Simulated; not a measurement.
# Sr2Cd4Ge4, r2SCAN: a self-consistent calculation at fixed positions

Program: an electronic-structure code (development build), plane waves with its own PAW datasets. The cell is a slab in vacuum. It was generated, and needn't be a real material.

## Input

Lengths are in Å, energies in eV and positions fractional. Keys for the starting density, mixing and convergence are left out.

```yaml
crystal:
  lattice:
    - [7.233078, 0.0, 0.0]
    - [-0.07129, -4.238908, 0.0]
    - [0.0, 0.0, 23.50425059]
  atoms:
    - { symbol: Sr, position: [0.016508, 0.370319, 0.47189524] }
    - { symbol: Sr, position: [0.047559, 0.828338, 0.63836328] }
    - { symbol: Cd, position: [0.628475, 0.421672, 0.36607214] }
    - { symbol: Cd, position: [0.655285, 0.876453, 0.52831193] }
    - { symbol: Cd, position: [0.395375, 0.882014, 0.41857654] }
    - { symbol: Cd, position: [0.412035, 0.322004, 0.59095582] }
    - { symbol: Ge, position: [0.26503, 0.445179, 0.36163672] }
    - { symbol: Ge, position: [0.298055, 0.84314, 0.53377843] }
    - { symbol: Ge, position: [0.753025, 0.868135, 0.41611366] }
    - { symbol: Ge, position: [0.799759, 0.352366, 0.58949281] }
kpoints:
  mp_grid: { grid: [3, 4, 1], shift: [0.5, 0.5, 0.0] }
magnetization:
  spin_polarized: false
scf:
  occupations: { method: fermi_dirac }
  lower_state_search: "off"
hamiltonian:
  pseudopotentials: { kind: paw }
  xc: r2scan
efield:
  axis: 3
  dipole_correction: true
  amplitude: 0.231
basis:
  ecutwfc: 500
```

## Result

- Free energy: -57392.3974 eV per cell, -5739.2397 eV per atom (its zero depends on the PAW datasets)
- Energy extrapolated to zero smearing: -57392.2629 eV per cell
- Valence electrons: 156
- k-points at the start of the run: 6
- Spin: not polarised

Electrons near each atom are the smooth valence density's integral over a sphere (radii in Å: Sr 1.40, Cd 1.40, Ge 1.40). The spheres may overlap, only waves up to 11 Å⁻¹ are summed, and the values aren't ionic charges.

| Atom | Electrons |
|---|---|
| Sr 1 | 8.08 |
| Sr 2 | 8.05 |
| Cd 3 | 18.86 |
| Cd 4 | 18.85 |
| Cd 5 | 18.90 |
| Cd 6 | 18.80 |
| Ge 7 | 12.79 |
| Ge 8 | 13.04 |
| Ge 9 | 13.07 |
| Ge 10 | 12.92 |

Long-wave Fourier components of the smooth valence density, as its integral over the cell times exp(-iG·r), in electrons:

| h k l | d, Å | Re | Im |
|---|---|---|---|
| 0 0 1 | 23.504 | -129 | -11.9 |
| 0 0 2 | 11.752 | 64.2 | 12.7 |
| 0 0 3 | 7.835 | 3.52 | -0.09 |
| 1 0 0 | 7.232 | -38.1 | 4.44 |
| 1 0 1 | 6.912 | 33.3 | 8.05 |
| 1 0 -1 | 6.912 | 30.9 | -17.6 |
| 1 0 2 | 6.159 | -18.4 | -9.65 |
| 1 0 -2 | 6.159 | -15.4 | 19.6 |
| 0 0 4 | 5.876 | -43.1 | -18.3 |
| 1 0 3 | 5.314 | -0.41 | -0.70 |
| 1 0 -3 | 5.314 | -1.64 | -6.84 |
| 0 0 5 | 4.701 | 45.9 | 30.7 |
| 1 0 4 | 4.561 | 16.0 | 15.1 |
| 1 0 -4 | 4.561 | 13.2 | -13.2 |

This state isn't known to be the ground state.
